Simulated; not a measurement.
# Sn2Ir6, revPBE: a self-consistent calculation at fixed positions

Program: an electronic-structure code (development build), plane waves with its own PAW datasets. The cell is a known structure type with other elements put in, at an estimated volume. It was generated, and needn't be a real material.

## Input

Lengths are in Å, energies in eV and positions fractional. Keys for the starting density, mixing and convergence are left out.

```yaml
crystal:
  lattice:
    - [5.38888618, 0.0, 0.0]
    - [0.0, 5.38888618, 0.0]
    - [0.0, 0.0, 5.38888618]
  atoms:
    - { symbol: Sn, position: [0.0, 0.0, 0.0] }
    - { symbol: Sn, position: [0.5, 0.5, 0.5] }
    - { symbol: Ir, position: [0.25, 0.0, 0.5], spin: 1, spin_axis: [-0.289, -0.39534, -0.87189] }
    - { symbol: Ir, position: [0.5, 0.75, 0.0], spin: 1, spin_axis: [-0.66506, -0.5297, 0.52642] }
    - { symbol: Ir, position: [0.75, 0.0, 0.5], spin: 1, spin_axis: [0.91782, 0.39393, 0.04922] }
    - { symbol: Ir, position: [0.5, 0.25, 0.0], spin: 1, spin_axis: [0.08047, -0.99674, -0.00641] }
    - { symbol: Ir, position: [0.0, 0.5, 0.75], spin: 1, spin_axis: [-0.21706, 0.76704, -0.60377] }
    - { symbol: Ir, position: [0.0, 0.5, 0.25], spin: 1, spin_axis: [-0.71915, -0.3528, 0.59863] }
kpoints:
  mp_grid: { grid: [4, 4, 4], shift: [0.0, 0.0, 0.0] }
magnetization:
  noncollinear: true
  spin_orbit: false
scf:
  occupations: { method: gaussian, width: 0.0109 }
hamiltonian:
  pseudopotentials: { kind: paw }
  xc: revpbe
basis:
  ecutwfc: 420
```

## Result

- Free energy: -83723.2360 eV per cell, -10465.4045 eV per atom (its zero depends on the PAW datasets)
- Energy extrapolated to zero smearing: -83723.2357 eV per cell
- Valence electrons: 130
- k-points at the start of the run: 64
- Spin: spinor wavefunctions
- Total spin moment of the cell: about (-0.1, -0.5, 0.2) μB

Electrons near each atom are the smooth valence density's integral over a sphere (radii in Å: Sn 1.40, Ir 1.40). The spheres may overlap, only waves up to 11 Å⁻¹ are summed, and the values aren't ionic charges. The spin moments are the program's own, under a smooth weight round each atom that overlaps its neighbours', so an atom can show some of a neighbour's spin and they needn't add up to the total.

| Atom | Electrons | Spin moment (x, y, z), μB |
|---|---|---|
| Sn 1 | 12.12 | 0.00, 0.00, 0.00 |
| Sn 2 | 12.12 | 0.00, 0.00, 0.00 |
| Ir 3 | 15.64 | 0.35, 0.00, -0.21 |
| Ir 4 | 15.64 | -0.07, -0.44, 0.20 |
| Ir 5 | 15.64 | 0.35, 0.00, -0.21 |
| Ir 6 | 15.64 | -0.07, -0.44, 0.20 |
| Ir 7 | 15.64 | -0.31, 0.25, 0.10 |
| Ir 8 | 15.64 | -0.31, 0.25, 0.10 |

Long-wave Fourier components of the smooth valence density, as its integral over the cell times exp(-iG·r), in electrons:

| h k l | d, Å | Re | Im |
|---|---|---|---|
| 0 1 1 | 3.811 | -4.78 | 0.00 |
| 0 1 -1 | 3.811 | -4.78 | 0.00 |
| 1 0 1 | 3.811 | -4.78 | 0.00 |
| 1 0 -1 | 3.811 | -4.78 | 0.00 |
| 1 1 0 | 3.811 | -4.78 | 0.00 |
| 1 -1 0 | 3.811 | -4.78 | 0.00 |
| 0 0 2 | 2.694 | 32.4 | 0.00 |
| 0 2 0 | 2.694 | 32.4 | 0.00 |
| 2 0 0 | 2.694 | 32.4 | 0.00 |
| 0 1 2 | 2.410 | 30.6 | 0.00 |
| 0 1 -2 | 2.410 | 30.6 | 0.00 |
| 0 2 1 | 2.410 | -30.6 | 0.00 |
| 0 2 -1 | 2.410 | -30.6 | 0.00 |
| 1 0 2 | 2.410 | -30.6 | 0.00 |

This state isn't known to be the ground state.
